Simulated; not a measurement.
# TlCl6, HSE06: a self-consistent calculation at fixed positions

Program: an electronic-structure code (development build), plane waves with its own PAW datasets. The system is an isolated atom, molecule or cluster in a periodic box.

## Input

Lengths are in Å, energies in eV and positions fractional. Keys for the starting density, mixing and convergence are left out.

```yaml
crystal:
  lattice:
    - [12.910798, 0.0, 0.0]
    - [0.0, 12.910798, 0.0]
    - [0.0, 0.0, 12.910798]
  atoms:
    - { symbol: Tl, position: [0.5, 0.5, 0.5], spin: 1.0 }
    - { symbol: Cl, position: [0.67635788, 0.5, 0.5] }
    - { symbol: Cl, position: [0.5, 0.67635788, 0.5] }
    - { symbol: Cl, position: [0.32364212, 0.5, 0.5] }
    - { symbol: Cl, position: [0.5, 0.32364212, 0.5] }
    - { symbol: Cl, position: [0.5, 0.5, 0.67635788] }
    - { symbol: Cl, position: [0.5, 0.5, 0.32364212] }
kpoints:
  mp_grid: { grid: [1, 1, 1], shift: [0, 0, 0] }
magnetization:
  spin_polarized: true
scf:
  occupations: { method: gaussian, width: 0.0493 }
hamiltonian:
  pseudopotentials: { kind: paw }
  xc: hse06
basis:
  ecutwfc: 420
```

## Result

- Free energy: -17924.3884 eV per cell, -2560.6269 eV per atom (its zero depends on the PAW datasets)
- Energy extrapolated to zero smearing: -17924.3884 eV per cell
- Valence electrons: 55
- k-points at the start of the run: 1
- Spin: collinear
- Total spin moment of the cell: about 3.0 μB

Electrons near each atom are the smooth valence density's integral over a sphere (radii in Å: Tl 1.40, Cl 1.28). The spheres may overlap, only waves up to 11 Å⁻¹ are summed, and the values aren't ionic charges. The spin moments are the program's own, from other spheres that don't overlap.

| Atom | Electrons | Spin moment, μB |
|---|---|---|
| Tl 1 | 12.04 | 0.19 |
| Cl 2 | 6.17 | 0.36 |
| Cl 3 | 6.17 | 0.36 |
| Cl 4 | 6.17 | 0.36 |
| Cl 5 | 6.17 | 0.36 |
| Cl 6 | 6.17 | 0.36 |
| Cl 7 | 6.17 | 0.36 |

Long-wave Fourier components of the smooth valence density, as its integral over the cell times exp(-iG·r), in electrons:

| h k l | d, Å | Re | Im |
|---|---|---|---|
| 0 0 1 | 12.911 | -45.3 | 0.00 |
| 0 1 0 | 12.911 | -45.3 | 0.00 |
| 1 0 0 | 12.911 | -45.3 | 0.00 |
| 0 1 1 | 9.129 | 36.4 | 0.00 |
| 0 1 -1 | 9.129 | 36.4 | 0.00 |
| 1 0 1 | 9.129 | 36.4 | 0.00 |
| 1 0 -1 | 9.129 | 36.4 | 0.00 |
| 1 1 0 | 9.129 | 36.4 | 0.00 |
| 1 -1 0 | 9.129 | 36.4 | 0.00 |
| 1 1 1 | 7.454 | -28.1 | 0.00 |
| 1 1 -1 | 7.454 | -28.1 | 0.00 |
| 1 -1 1 | 7.454 | -28.1 | 0.00 |
| 1 -1 -1 | 7.454 | -28.1 | 0.00 |
| 0 0 2 | 6.455 | 27.6 | 0.00 |

This state isn't known to be the ground state.
